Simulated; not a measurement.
# Si2Co2Ni2, r2SCAN with spin-orbit coupling: a self-consistent calculation at fixed positions

Program: an electronic-structure code (development build), plane waves with its own PAW datasets. The cell is a crystal's, with a point defect. It was generated, and needn't be a real material.

## Input

Lengths are in Å, energies in eV and positions fractional. Keys for the starting density, mixing and convergence are left out.

```yaml
crystal:
  lattice:
    - [1.828913, 3.150207, 0.030597]
    - [-1.901867, 3.192327, 0.028448]
    - [0.002717, 0.043092, 4.610194]
  atoms:
    - { symbol: Si, position: [0.31516, 0.31773, 0.256278] }
    - { symbol: Si, position: [0.700429, 0.648596, 0.759958] }
    - { symbol: Co, position: [0.31882, 0.321361, 0.752165], spin: 3, spin_axis: [0.00059, 0.00935, 0.99996] }
    - { symbol: Ni, position: [0.623555, 0.683643, 0.29248], spin: 2, spin_axis: [0.00059, 0.00935, 0.99996] }
    - { symbol: Co, position: [0.031904, 0.022325, 0.004176], spin: 3, spin_axis: [0.00059, 0.00935, 0.99996] }
    - { symbol: Ni, position: [0.026797, 0.984233, 0.46632], spin: 2, spin_axis: [0.00059, 0.00935, 0.99996] }
kpoints:
  mp_grid: { grid: [6, 6, 4], shift: [0.5, 0.5, 0.0] }
magnetization:
  noncollinear: true
  spin_orbit: true
scf:
  occupations: { method: fermi_dirac }
hamiltonian:
  pseudopotentials: { kind: paw_fr }
  xc: r2scan
basis:
  ecutwfc: 500
```

## Result

- Free energy: -23224.7391 eV per cell, -3870.7898 eV per atom (its zero depends on the PAW datasets)
- Energy extrapolated to zero smearing: -23224.6847 eV per cell
- Valence electrons: 78
- k-points at the start of the run: 144
- Spin: spinor wavefunctions
- Total spin moment of the cell: about (0.0, 0.0, 0.6) μB

Electrons near each atom are the smooth valence density's integral over a sphere (radii in Å: Si 1.40, Co 1.39, Ni 1.38). The spheres may overlap, only waves up to 11 Å⁻¹ are summed, and the values aren't ionic charges. The spin moments are the program's own, under a smooth weight round each atom that overlaps its neighbours', so an atom can show some of a neighbour's spin and they needn't add up to the total.

| Atom | Electrons | Spin moment (x, y, z), μB |
|---|---|---|
| Si 1 | 4.93 | 0.00, 0.00, 0.00 |
| Si 2 | 4.82 | 0.00, 0.00, 0.00 |
| Co 3 | 18.15 | 0.00, 0.00, 0.18 |
| Ni 4 | 19.22 | 0.00, 0.00, 0.03 |
| Co 5 | 17.96 | 0.00, 0.00, 0.35 |
| Ni 6 | 19.07 | 0.00, 0.00, 0.06 |

Long-wave Fourier components of the smooth valence density, as the integral over the cell of the density times exp(-iG·r), in electrons:

| h k l | d, Å | Re | Im |
|---|---|---|---|
| 0 0 1 | 4.610 | -4.58 | -4.15 |
| 0 1 0 | 3.248 | 14.3 | 0.45 |
| 1 0 0 | 3.183 | 10.3 | -6.99 |
| 1 1 0 | 3.170 | 11.4 | -8.54 |
| 0 1 1 | 2.665 | 21.5 | -9.44 |
| 0 1 -1 | 2.644 | -20.4 | -2.80 |
| 1 1 1 | 2.635 | -20.1 | -5.99 |
| 1 0 1 | 2.633 | 19.1 | -1.72 |
| 1 0 -1 | 2.607 | -15.9 | -3.69 |
| 1 1 -1 | 2.590 | 19.4 | 6.20 |
| 0 0 2 | 2.305 | -0.21 | 10.6 |
| 0 1 2 | 1.887 | 20.5 | 1.40 |
| 1 1 2 | 1.881 | 30.9 | -0.92 |
| 1 0 2 | 1.876 | 24.8 | -1.25 |

This state isn't known to be the ground state.
